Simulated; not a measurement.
# Ho4As8, a composed functional +U: a self-consistent calculation at fixed positions

Program: an electronic-structure code (development build), plane waves with its own PAW datasets. The cell is a known structure type with other elements put in, then strained and with its atoms displaced. It was generated, and needn't be a real material.

## Input

Lengths are in Å, energies in eV and positions fractional. Keys for the starting density, mixing and convergence are left out.

```yaml
crystal:
  lattice:
    - [6.174077, -0.02816, 0.012586]
    - [-0.02816, 6.17901, 0.002979]
    - [0.012586, 0.002979, 6.225678]
  atoms:
    - { symbol: Ho, position: [0.998629, 0.005327, 0.994315] }
    - { symbol: Ho, position: [0.499342, 0.002904, 0.49486] }
    - { symbol: Ho, position: [0.51392, 0.508327, 0.010468] }
    - { symbol: Ho, position: [0.01436, 0.491762, 0.494184] }
    - { symbol: As, position: [0.385056, 0.383395, 0.366577] }
    - { symbol: As, position: [0.117505, 0.624664, 0.895842] }
    - { symbol: As, position: [0.894082, 0.117027, 0.616842] }
    - { symbol: As, position: [0.612891, 0.88629, 0.108979] }
    - { symbol: As, position: [0.609704, 0.617283, 0.614882] }
    - { symbol: As, position: [0.891386, 0.384424, 0.135672] }
    - { symbol: As, position: [0.111687, 0.887537, 0.38888] }
    - { symbol: As, position: [0.383175, 0.124357, 0.878789] }
kpoints:
  mp_grid: { grid: [3, 3, 3], shift: [0.0, 0.5, 0.5] }
magnetization:
  spin_polarized: false
scf:
  occupations: { method: methfessel_paxton, width: 0.0235 }
hamiltonian:
  pseudopotentials: { kind: paw }
  xc: { exchange: { b88: 0.26, slater: 0.74 }, correlation: lyp }
  hubbard:
    projectors: all-electron-ortho-atomic
    sites: [{ species: Ho, l: f, u_eff: 3.97 }]
basis:
  ecutwfc: 420
```

## Result

- Free energy: -82539.2774 eV per cell, -6878.2731 eV per atom (its zero depends on the PAW datasets)
- Energy extrapolated to zero smearing: -82539.2777 eV per cell
- Valence electrons: 204
- k-points at the start of the run: 14
- Spin: not polarised

Electrons near each atom are the smooth valence density's integral over a sphere (radii in Å: Ho 1.40, As 1.40). The spheres may overlap, only waves up to 11 Å⁻¹ are summed, and the values aren't ionic charges.

| Atom | Electrons |
|---|---|
| Ho 1 | 19.48 |
| Ho 2 | 19.43 |
| Ho 3 | 19.52 |
| Ho 4 | 19.50 |
| As 5 | 14.38 |
| As 6 | 14.23 |
| As 7 | 14.37 |
| As 8 | 14.34 |
| As 9 | 14.22 |
| As 10 | 14.36 |
| As 11 | 14.31 |
| As 12 | 14.26 |

Eigenvalues of the Hubbard occupation matrices (for one spin):

- Ho 1 4f: 0.00 0.33 0.97 0.98 0.99 0.99 0.99
- Ho 2 4f: 0.00 0.32 0.97 0.98 0.99 0.99 0.99
- Ho 3 4f: 0.00 0.34 0.97 0.97 0.99 0.99 0.99
- Ho 4 4f: 0.00 0.34 0.97 0.97 0.99 0.99 0.99

Long-wave Fourier components of the smooth valence density, as its integral over the cell times exp(-iG·r), in electrons:

| h k l | d, Å | Re | Im |
|---|---|---|---|
| 0 0 1 | 6.226 | 0.28 | -3.77 |
| 0 1 0 | 6.179 | 0.38 | -1.30 |
| 1 0 0 | 6.174 | 0.57 | -1.50 |
| 1 0 1 | 4.393 | -1.02 | 2.60 |
| 0 1 1 | 4.388 | -1.65 | 6.69 |
| 1 -1 0 | 4.387 | 1.74 | 2.43 |
| 0 1 -1 | 4.383 | 0.83 | -2.15 |
| 1 0 -1 | 4.375 | -1.52 | 1.36 |
| 1 1 0 | 4.348 | 0.44 | -1.96 |
| 1 -1 1 | 3.590 | 24.4 | 0.64 |
| 1 -1 -1 | 3.583 | 23.4 | -3.32 |
| 1 1 1 | 3.570 | 23.7 | 1.47 |
| 1 1 -1 | 3.558 | 22.6 | -1.32 |
| 0 0 2 | 3.113 | 62.3 | 0.95 |

This state isn't known to be the ground state.
